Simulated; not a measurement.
# P2, PBE: a self-consistent calculation at fixed positions

Program: an electronic-structure code (development build), plane waves with its own PAW datasets. The system is an isolated atom, molecule or cluster in a periodic box.

## Input

Lengths are in Å, energies in eV and positions fractional. Keys for the starting density, mixing and convergence are left out.

```yaml
crystal:
  lattice:
    - [8.48109, 0.0, 0.0]
    - [0.0, 8.40035, 0.0]
    - [0.0, 0.0, 8.600142]
  atoms:
    - { symbol: P, position: [0.89576, 0.719324, 0.419959] }
    - { symbol: P, position: [0.835568, 0.969775, 0.546469] }
kpoints:
  mp_grid: { grid: [1, 1, 1], shift: [0.0, 0.0, 0.0] }
magnetization:
  spin_polarized: false
scf:
  occupations: { method: fermi_dirac }
  lower_state_search: "off"
hamiltonian:
  pseudopotentials: { kind: paw }
  xc: pbe
basis:
  ecutwfc: 420
```

## Result

- Free energy: -1507.3884 eV per cell, -753.6942 eV per atom (its zero depends on the PAW datasets)
- Energy extrapolated to zero smearing: -1507.3877 eV per cell
- Valence electrons: 10
- k-points at the start of the run: 1
- Spin: not polarised

Electrons near each atom are the smooth valence density's integral over a sphere (radii in Å: P 1.39). The spheres may overlap, only waves up to 11 Å⁻¹ are summed, and the values aren't ionic charges.

| Atom | Electrons |
|---|---|
| P 1 | 3.86 |
| P 2 | 3.86 |

Long-wave Fourier components of the smooth valence density, as its integral over the cell times exp(-iG·r), in electrons:

| h k l | d, Å | Re | Im |
|---|---|---|---|
| 0 0 1 | 8.600 | -8.01 | -0.85 |
| 1 0 0 | 8.481 | 5.66 | 6.37 |
| 0 1 0 | 8.400 | 3.47 | 5.14 |
| 1 0 1 | 6.039 | -4.31 | -6.03 |
| 1 0 -1 | 6.039 | -4.69 | -4.28 |
| 0 1 1 | 6.009 | -1.42 | -2.68 |
| 0 1 -1 | 6.009 | -4.51 | -5.35 |
| 1 1 0 | 5.968 | -1.55 | 6.06 |
| 1 -1 0 | 5.968 | 4.29 | -0.57 |
| 1 1 1 | 4.903 | 1.28 | -3.44 |
| 1 1 -1 | 4.903 | 0.93 | -6.38 |
| 1 -1 1 | 4.903 | -5.53 | 0.15 |
| 1 -1 -1 | 4.903 | -1.45 | 0.35 |
| 0 0 2 | 4.300 | 4.03 | 0.86 |

This state isn't known to be the ground state.
